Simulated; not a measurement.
# Pd8Ga4, r2SCAN: a self-consistent calculation at fixed positions

Program: an electronic-structure code (development build), plane waves with its own PAW datasets. The cell is a slab in vacuum. It was generated, and needn't be a real material.

## Input

Lengths are in Å, energies in eV and positions fractional. Keys for the starting density, mixing and convergence are left out.

```yaml
crystal:
  lattice:
    - [5.559124, 0.0, 0.0]
    - [0.009153, -8.894683, 0.0]
    - [0.0, 0.0, 19.7713628]
  atoms:
    - { symbol: Pd, position: [0.166317, 0.896709, 0.55935601] }
    - { symbol: Pd, position: [0.330682, 0.389804, 0.55926579] }
    - { symbol: Pd, position: [0.664739, 0.387697, 0.44298075] }
    - { symbol: Pd, position: [0.842377, 0.895536, 0.44149316] }
    - { symbol: Pd, position: [0.05411, 0.609443, 0.49571594] }
    - { symbol: Pd, position: [0.451998, 0.10594, 0.49131996] }
    - { symbol: Pd, position: [0.548055, 0.67826, 0.50561876] }
    - { symbol: Pd, position: [0.945408, 0.174291, 0.51073994] }
    - { symbol: Ga, position: [0.20619, 0.361872, 0.42991473] }
    - { symbol: Ga, position: [0.297723, 0.866427, 0.4332866] }
    - { symbol: Ga, position: [0.692247, 0.922097, 0.57008528] }
    - { symbol: Ga, position: [0.79578, 0.419386, 0.56458462] }
kpoints:
  mp_grid: { grid: [3, 2, 1], shift: [0.0, 0.5, 0.0] }
magnetization:
  spin_polarized: false
scf:
  occupations: { method: fermi_dirac, width: 0.0647 }
  lower_state_search: "off"
hamiltonian:
  pseudopotentials: { kind: paw }
  xc: r2scan
efield:
  axis: 3
  dipole_correction: true
  amplitude: 0.245
basis:
  ecutwfc: 500
```

## Result

- Free energy: -71044.0876 eV per cell, -5920.3406 eV per atom (its zero depends on the PAW datasets)
- Energy extrapolated to zero smearing: -71044.0493 eV per cell
- Valence electrons: 196
- k-points at the start of the run: 3
- Spin: not polarised

Electrons near each atom are the smooth valence density's integral over a sphere (radii in Å: Pd 1.40, Ga 1.40). The spheres may overlap, only waves up to 11 Å⁻¹ are summed, and the values aren't ionic charges.

| Atom | Electrons |
|---|---|
| Pd 1 | 17.15 |
| Pd 2 | 17.14 |
| Pd 3 | 17.19 |
| Pd 4 | 17.15 |
| Pd 5 | 17.19 |
| Pd 6 | 17.22 |
| Pd 7 | 17.19 |
| Pd 8 | 17.20 |
| Ga 9 | 11.79 |
| Ga 10 | 11.89 |
| Ga 11 | 11.80 |
| Ga 12 | 11.90 |

Long-wave Fourier components of the smooth valence density, as the integral over the cell of the density times exp(-iG·r), in electrons:

| h k l | d, Å | Re | Im |
|---|---|---|---|
| 0 0 1 | 19.771 | -184 | 0.45 |
| 0 0 2 | 9.886 | 152 | -0.88 |
| 0 1 0 | 8.895 | 1.97 | -1.16 |
| 0 1 1 | 8.112 | -1.81 | 1.21 |
| 0 1 -1 | 8.112 | -1.58 | 0.85 |
| 0 1 2 | 6.612 | 1.02 | -0.81 |
| 0 1 -2 | 6.612 | 0.90 | -0.53 |
| 0 0 3 | 6.590 | -108 | 1.24 |
| 1 0 0 | 5.559 | -0.61 | -0.91 |
| 1 0 1 | 5.352 | 1.17 | 0.99 |
| 1 0 -1 | 5.352 | 0.00 | 0.38 |
| 0 1 3 | 5.295 | 0.26 | -0.08 |
| 0 1 -3 | 5.295 | -0.24 | 0.37 |
| 0 0 4 | 4.943 | 60.0 | -1.46 |

This state isn't known to be the ground state.
